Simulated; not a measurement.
# IrNaCl2, PBE: a self-consistent calculation at fixed positions

Program: an electronic-structure code (development build), plane waves with its own PAW datasets. The cell is a known structure type with other elements put in, at an estimated volume. It was generated, and needn't be a real material.

## Input

Lengths are in Å, energies in eV and positions fractional. Keys for the starting density, mixing and convergence are left out.

```yaml
crystal:
  lattice:
    - [1.840321, 3.187528, 0.0]
    - [-1.840321, 3.187528, 0.0]
    - [0.0, -2.125015, 6.703819]
  atoms:
    - { symbol: Ir, position: [0.5, 0.5, 0.5] }
    - { symbol: Na, position: [0.0, 0.0, 0.0] }
    - { symbol: Cl, position: [0.235, 0.235, 0.705] }
    - { symbol: Cl, position: [0.765, 0.765, 0.295] }
kpoints:
  mp_grid: { grid: [6, 6, 3], shift: [0.0, 0.0, 0.5] }
magnetization:
  spin_polarized: false
scf:
  occupations: { method: fermi_dirac }
  lower_state_search: "off"
hamiltonian:
  pseudopotentials: { kind: paw }
  xc: pbe
basis:
  ecutwfc: 420
```

## Result

- Free energy: -15580.6817 eV per cell, -3895.1704 eV per atom (its zero depends on the PAW datasets)
- Energy extrapolated to zero smearing: -15580.6016 eV per cell
- Valence electrons: 40
- k-points at the start of the run: 34
- Spin: not polarised

Electrons near each atom are the smooth valence density's integral over a sphere (radii in Å: Ir 1.40, Na 1.40, Cl 1.28). The spheres may overlap, only waves up to 11 Å⁻¹ are summed, and the values aren't ionic charges.

| Atom | Electrons |
|---|---|
| Ir 1 | 15.83 |
| Na 2 | 8.24 |
| Cl 3 | 6.30 |
| Cl 4 | 6.30 |

Long-wave Fourier components of the smooth valence density, as its integral over the cell times exp(-iG·r), in electrons:

| h k l | d, Å | Re | Im |
|---|---|---|---|
| 0 0 1 | 6.704 | -10.4 | 0.00 |
| 0 0 2 | 3.352 | 11.1 | 0.00 |
| 0 1 0 | 3.148 | -3.01 | 0.00 |
| 1 1 -1 | 3.148 | -3.01 | 0.00 |
| 1 0 0 | 3.148 | -3.01 | 0.00 |
| 0 1 -1 | 3.038 | 9.87 | 0.00 |
| 1 1 0 | 3.038 | 9.87 | 0.00 |
| 1 0 -1 | 3.038 | 9.87 | 0.00 |
| 0 1 1 | 2.692 | 20.7 | 0.00 |
| 1 1 -2 | 2.692 | 20.7 | 0.00 |
| 1 0 1 | 2.692 | 20.7 | 0.00 |
| 0 1 -2 | 2.498 | 0.18 | 0.00 |
| 1 1 1 | 2.498 | 0.18 | 0.00 |
| 1 0 -2 | 2.498 | 0.18 | 0.00 |

This state isn't known to be the ground state.
